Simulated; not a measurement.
# Gd2Ir3Rh, a composed functional: a self-consistent calculation at fixed positions

Program: an electronic-structure code (development build), plane waves with its own PAW datasets. The cell is a crystal's, with a point defect. It was generated, and needn't be a real material.

## Input

Lengths are in Å, energies in eV and positions fractional. Keys for the starting density, mixing and convergence are left out.

```yaml
crystal:
  lattice:
    - [0.002344, 3.824947, 3.82353]
    - [3.822751, -0.000928, 3.826802]
    - [3.824454, 3.829922, -0.00263]
  atoms:
    - { symbol: Gd, position: [0.998158, 0.983085, 0.000713] }
    - { symbol: Gd, position: [0.222199, 0.24255, 0.264589] }
    - { symbol: Ir, position: [0.631733, 0.659453, 0.577265] }
    - { symbol: Rh, position: [0.151015, 0.626721, 0.609438] }
    - { symbol: Ir, position: [0.618039, 0.626775, 0.143987] }
    - { symbol: Ir, position: [0.612429, 0.121792, 0.627797] }
kpoints:
  mp_grid: { grid: [4, 4, 4], shift: [0.0, 0.0, 0.5] }
magnetization:
  spin_polarized: false
scf:
  occupations: { method: fermi_dirac }
  lower_state_search: "off"
hamiltonian:
  pseudopotentials: { kind: paw }
  xc: { exchange: slater, correlation: pbe }
basis:
  ecutwfc: 420
```

## Result

- Free energy: -59046.0021 eV per cell, -9841.0003 eV per atom (its zero depends on the PAW datasets)
- Energy extrapolated to zero smearing: -59045.1849 eV per cell
- Valence electrons: 104
- k-points at the start of the run: 32
- Spin: not polarised

Electrons near each atom are the smooth valence density's integral over a sphere (radii in Å: Gd 1.40, Ir 1.40, Rh 1.40). The spheres may overlap, only waves up to 11 Å⁻¹ are summed, and the values aren't ionic charges.

| Atom | Electrons |
|---|---|
| Gd 1 | 15.90 |
| Gd 2 | 15.91 |
| Ir 3 | 16.04 |
| Rh 4 | 16.36 |
| Ir 5 | 16.03 |
| Ir 6 | 15.96 |

Long-wave Fourier components of the smooth valence density, as its integral over the cell times exp(-iG·r), in electrons:

| h k l | d, Å | Re | Im |
|---|---|---|---|
| 0 0 1 | 4.421 | -10.7 | 0.21 |
| 0 1 0 | 4.418 | -2.05 | 8.88 |
| 1 1 1 | 4.417 | -8.18 | -2.55 |
| 1 0 0 | 4.413 | -4.60 | 2.74 |
| 1 0 1 | 3.828 | 5.62 | -0.04 |
| 1 1 0 | 3.826 | -1.49 | -0.55 |
| 0 1 1 | 3.822 | 3.60 | 1.27 |
| 0 1 -1 | 2.708 | 18.5 | -4.35 |
| 1 1 2 | 2.706 | 20.4 | 1.02 |
| 1 2 1 | 2.704 | 19.5 | 2.69 |
| 2 1 1 | 2.704 | 17.7 | 7.40 |
| 1 0 -1 | 2.704 | 17.6 | 1.62 |
| 1 -1 0 | 2.703 | 17.9 | 3.29 |
| 1 0 2 | 2.309 | 15.0 | 18.3 |

This state isn't known to be the ground state.
